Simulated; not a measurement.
# CsBr, r2SCAN: a self-consistent calculation at fixed positions

Program: an electronic-structure code (development build), plane waves with its own PAW datasets. The cell is a known structure type with other elements put in, at an estimated volume. It was generated, and needn't be a real material.

## Input

Lengths are in Å, energies in eV and positions fractional. Keys for the starting density, mixing and convergence are left out.

```yaml
crystal:
  lattice:
    - [0.0, 3.51797, 3.51797]
    - [3.51797, 0.0, 3.51797]
    - [3.51797, 3.51797, 0.0]
  atoms:
    - { symbol: Cs, position: [0.0, 0.0, 0.0] }
    - { symbol: Br, position: [0.5, 0.5, 0.5] }
kpoints:
  mp_grid: { grid: [5, 5, 5], shift: [0.0, 0.0, 0.0] }
magnetization:
  spin_polarized: false
scf:
  occupations: { method: gaussian, width: 0.2123 }
  lower_state_search: "off"
hamiltonian:
  pseudopotentials: { kind: paw }
  xc: r2scan
basis:
  ecutwfc: 500
```

## Result

- Free energy: -8482.7667 eV per cell, -4241.3834 eV per atom (its zero depends on the PAW datasets)
- Energy extrapolated to zero smearing: -8482.7667 eV per cell
- Valence electrons: 16
- k-points at the start of the run: 10
- Spin: not polarised

Electrons near each atom are the smooth valence density's integral over a sphere (radii in Å: Cs 1.40, Br 1.40). The spheres may overlap, only waves up to 11 Å⁻¹ are summed, and the values aren't ionic charges.

| Atom | Electrons |
|---|---|
| Cs 1 | 6.70 |
| Br 2 | 6.13 |

Long-wave Fourier components of the smooth valence density, as its integral over the cell times exp(-iG·r), in electrons:

| h k l | d, Å | Re | Im |
|---|---|---|---|
| 0 0 1 | 4.062 | 0.29 | 0.00 |
| 0 1 0 | 4.062 | 0.29 | 0.00 |
| 1 0 0 | 4.062 | 0.29 | 0.00 |
| 1 1 1 | 4.062 | 0.29 | 0.00 |
| 0 1 1 | 3.518 | 7.76 | 0.00 |
| 1 0 1 | 3.518 | 7.76 | 0.00 |
| 1 1 0 | 3.518 | 7.76 | 0.00 |
| 1 2 1 | 2.488 | 3.65 | 0.00 |
| 2 1 1 | 2.488 | 3.65 | 0.00 |
| 0 1 -1 | 2.488 | 3.65 | 0.00 |
| 1 0 -1 | 2.488 | 3.65 | 0.00 |
| 1 1 2 | 2.488 | 3.65 | 0.00 |
| 1 -1 0 | 2.488 | 3.65 | 0.00 |
| 0 1 2 | 2.121 | -0.07 | 0.00 |

This state isn't known to be the ground state.
